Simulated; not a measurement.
# Os2Ga4, PBE: a self-consistent calculation at fixed positions

Program: an electronic-structure code (development build), plane waves with its own PAW datasets. The cell matches entry 1522721 of the Crystallography Open Database, at 0.999 times its volume per atom.

## Input

Lengths are in Å, energies in eV and positions fractional. Keys for the starting density, mixing and convergence are left out.

```yaml
crystal:
  lattice:
    - [0.0, 4.73876, 0.0]
    - [0.0, -2.36938, 4.372356]
    - [4.119922, 2.36938, 0.0]
  atoms:
    - { symbol: Os, position: [0.0, 0.0, 0.0] }
    - { symbol: Os, position: [0.25, 0.5, 0.5] }
    - { symbol: Ga, position: [0.67, 0.0, 0.66] }
    - { symbol: Ga, position: [0.33, 0.0, 0.34] }
    - { symbol: Ga, position: [0.58, 0.5, 0.84] }
    - { symbol: Ga, position: [0.92, 0.5, 0.16] }
kpoints:
  mp_grid: { grid: [5, 4, 5], shift: [0.0, 0.5, 0.0] }
magnetization:
  spin_polarized: false
scf:
  occupations: { method: fermi_dirac }
  lower_state_search: "off"
hamiltonian:
  pseudopotentials: { kind: paw }
  xc: pbe
basis:
  ecutwfc: 420
```

## Result

- Free energy: -37902.0104 eV per cell, -6317.0017 eV per atom (its zero depends on the PAW datasets)
- Energy extrapolated to zero smearing: -37902.0092 eV per cell
- Valence electrons: 84
- k-points at the start of the run: 30
- Spin: not polarised

Electrons near each atom are the smooth valence density's integral over a sphere (radii in Å: Os 1.40, Ga 1.40). The spheres may overlap, only waves up to 11 Å⁻¹ are summed, and the values aren't ionic charges.

| Atom | Electrons |
|---|---|
| Os 1 | 14.96 |
| Os 2 | 14.96 |
| Ga 3 | 12.52 |
| Ga 4 | 12.52 |
| Ga 5 | 12.52 |
| Ga 6 | 12.52 |

Long-wave Fourier components of the smooth valence density, as its integral over the cell times exp(-iG·r), in electrons:

| h k l | d, Å | Re | Im |
|---|---|---|---|
| 1 0 0 | 3.718 | 1.26 | -1.26 |
| 1 0 1 | 3.718 | 1.26 | 1.26 |
| 1 -1 0 | 3.718 | 1.26 | 1.26 |
| 1 -1 1 | 3.718 | 1.26 | -1.26 |
| 0 1 1 | 2.998 | -1.21 | 0.00 |
| 0 1 -1 | 2.998 | -1.21 | 0.00 |
| 1 1 0 | 2.377 | -0.78 | -0.78 |
| 1 1 1 | 2.377 | -0.78 | 0.78 |
| 1 -2 0 | 2.377 | -0.78 | 0.78 |
| 1 -2 1 | 2.377 | -0.78 | -0.78 |
| 1 0 2 | 2.293 | 21.8 | -21.8 |
| 1 0 -1 | 2.293 | 21.8 | 21.8 |
| 1 -1 2 | 2.293 | 21.8 | 21.8 |
| 1 -1 -1 | 2.293 | 21.8 | -21.8 |

This state isn't known to be the ground state.
